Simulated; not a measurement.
# W8B16, r2SCAN: a self-consistent calculation at fixed positions

Program: an electronic-structure code (development build), plane waves with its own PAW datasets. The cell is strained, with displaced atoms. It was generated, and needn't be a real material.

## Input

Lengths are in Å, energies in eV and positions fractional. Keys for the starting density, mixing and convergence are left out.

```yaml
crystal:
  lattice:
    - [4.557006, 2.645786, 0.139989]
    - [-4.427025, 2.583904, 3.151562]
    - [1.59571, -2.452145, 6.368421]
  atoms:
    - { symbol: W, position: [0.001236, 0.005272, 0.000635] }
    - { symbol: W, position: [0.511837, 0.001003, 0.496602] }
    - { symbol: W, position: [0.757469, 0.500354, 0.245923] }
    - { symbol: W, position: [0.122659, 0.246223, 0.369584] }
    - { symbol: W, position: [0.257167, 0.50196, 0.752239] }
    - { symbol: W, position: [0.377861, 0.750789, 0.122486] }
    - { symbol: W, position: [0.622326, 0.238379, 0.873383] }
    - { symbol: W, position: [0.875655, 0.74917, 0.629328] }
    - { symbol: B, position: [0.720196, 0.118685, 0.18812] }
    - { symbol: B, position: [0.235766, 0.129484, 0.682953] }
    - { symbol: B, position: [0.351828, 0.368872, 0.060674] }
    - { symbol: B, position: [0.477514, 0.624326, 0.44323] }
    - { symbol: B, position: [0.851041, 0.372556, 0.555015] }
    - { symbol: B, position: [0.969769, 0.616284, 0.938109] }
    - { symbol: B, position: [0.101477, 0.868475, 0.315373] }
    - { symbol: B, position: [0.605721, 0.869603, 0.816028] }
    - { symbol: B, position: [0.399194, 0.123708, 0.191939] }
    - { symbol: B, position: [0.893345, 0.117605, 0.690091] }
    - { symbol: B, position: [0.024595, 0.378399, 0.064742] }
    - { symbol: B, position: [0.144003, 0.629298, 0.430772] }
    - { symbol: B, position: [0.514889, 0.375829, 0.564338] }
    - { symbol: B, position: [0.655102, 0.632985, 0.941005] }
    - { symbol: B, position: [0.76902, 0.873844, 0.307942] }
    - { symbol: B, position: [0.277158, 0.883369, 0.80969] }
kpoints:
  mp_grid: { grid: [4, 4, 3], shift: [0.0, 0.0, 0.5] }
magnetization:
  spin_polarized: false
scf:
  occupations: { method: fermi_dirac, width: 0.0147 }
  lower_state_search: "off"
hamiltonian:
  pseudopotentials: { kind: paw }
  xc: r2scan
basis:
  ecutwfc: 500
```

## Result

- Free energy: -85682.9773 eV per cell, -3570.1241 eV per atom (its zero depends on the PAW datasets)
- Energy extrapolated to zero smearing: -85682.9736 eV per cell
- Valence electrons: 160
- k-points at the start of the run: 26
- Spin: not polarised

Electrons near each atom are the smooth valence density's integral over a sphere (radii in Å: W 1.40, B 1.15). The spheres may overlap, only waves up to 11 Å⁻¹ are summed, and the values aren't ionic charges.

| Atom | Electrons |
|---|---|
| W 1 | 13.05 |
| W 2 | 13.06 |
| W 3 | 13.07 |
| W 4 | 13.03 |
| W 5 | 13.01 |
| W 6 | 13.06 |
| W 7 | 13.04 |
| W 8 | 13.03 |
| B 9 | 3.79 |
| B 10 | 3.75 |
| B 11 | 3.69 |
| B 12 | 3.70 |
| B 13 | 3.64 |
| B 14 | 3.71 |
| B 15 | 3.75 |
| B 16 | 3.82 |
| B 17 | 3.74 |
| B 18 | 3.69 |
| B 19 | 3.74 |
| B 20 | 3.73 |
| B 21 | 3.75 |
| B 22 | 3.77 |
| B 23 | 3.73 |
| B 24 | 3.66 |

Long-wave Fourier components of the smooth valence density, as its integral over the cell times exp(-iG·r), in electrons:

| h k l | d, Å | Re | Im |
|---|---|---|---|
| 0 0 1 | 6.869 | 1.01 | -0.37 |
| 0 1 0 | 5.394 | 1.22 | -0.10 |
| 1 0 0 | 4.780 | -0.34 | 0.99 |
| 0 1 1 | 4.707 | -0.48 | 0.05 |
| 1 -1 0 | 4.683 | -0.33 | 1.23 |
| 1 0 1 | 4.168 | 0.07 | -1.71 |
| 1 -1 -1 | 3.961 | 0.06 | -0.60 |
| 0 1 -1 | 3.892 | 0.46 | -0.17 |
| 1 -1 1 | 3.784 | 0.08 | 1.02 |
| 1 0 -1 | 3.717 | 0.07 | 0.58 |
| 0 0 2 | 3.434 | -0.89 | 0.17 |
| 0 1 2 | 3.190 | 38.4 | 1.18 |
| 1 1 0 | 3.006 | -1.02 | 0.65 |
| 1 0 2 | 2.965 | -0.14 | 0.34 |

This state isn't known to be the ground state.
